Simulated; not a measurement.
# Au2Se2, r2SCAN: a self-consistent calculation at fixed positions

Program: an electronic-structure code (development build), plane waves with its own PAW datasets. The cell is a known structure type with other elements put in, at an estimated volume. It was generated, and needn't be a real material.

## Input

Lengths are in Å, energies in eV and positions fractional. Keys for the starting density, mixing and convergence are left out.

```yaml
crystal:
  lattice:
    - [3.724276, 0.0, 0.0]
    - [0.0, 3.724276, 0.0]
    - [0.0, 0.0, 6.546999]
  atoms:
    - { symbol: Au, position: [0.0, 0.5, 0.0] }
    - { symbol: Au, position: [0.5, 0.0, 0.5] }
    - { symbol: Se, position: [0.0, 0.0, 0.25] }
    - { symbol: Se, position: [0.0, 0.0, 0.75] }
kpoints:
  mp_grid: { grid: [5, 5, 3], shift: [0.0, 0.0, 0.0] }
magnetization:
  spin_polarized: false
scf:
  occupations: { method: fermi_dirac }
  lower_state_search: "off"
hamiltonian:
  pseudopotentials: { kind: paw }
  xc: r2scan
basis:
  ecutwfc: 500
```

## Result

- Free energy: -37283.1635 eV per cell, -9320.7909 eV per atom (its zero depends on the PAW datasets)
- Energy extrapolated to zero smearing: -37283.1425 eV per cell
- Valence electrons: 70
- k-points at the start of the run: 12
- Spin: not polarised

Electrons near each atom are the smooth valence density's integral over a sphere (radii in Å: Au 1.40, Se 1.40). The spheres may overlap, only waves up to 11 Å⁻¹ are summed, and the values aren't ionic charges.

| Atom | Electrons |
|---|---|
| Au 1 | 18.04 |
| Au 2 | 18.04 |
| Se 3 | 15.33 |
| Se 4 | 15.33 |

Long-wave Fourier components of the smooth valence density, as the integral over the cell of the density times exp(-iG·r), in electrons:

| h k l | d, Å | Re | Im |
|---|---|---|---|
| 0 1 0 | 3.724 | 24.4 | 0.00 |
| 1 0 0 | 3.724 | 24.4 | 0.00 |
| 0 0 2 | 3.273 | 2.19 | 0.00 |
| 0 1 1 | 3.237 | -24.9 | 0.00 |
| 0 1 -1 | 3.237 | -24.9 | 0.00 |
| 1 0 1 | 3.237 | 24.9 | 0.00 |
| 1 0 -1 | 3.237 | 24.9 | 0.00 |
| 1 1 0 | 2.634 | -0.82 | 0.00 |
| 1 -1 0 | 2.634 | -0.82 | 0.00 |
| 0 1 2 | 2.459 | -18.8 | 0.00 |
| 0 1 -2 | 2.459 | -18.8 | 0.00 |
| 1 0 2 | 2.459 | -18.8 | 0.00 |
| 1 0 -2 | 2.459 | -18.8 | 0.00 |
| 1 1 2 | 2.052 | -30.8 | 0.00 |

This state isn't known to be the ground state.
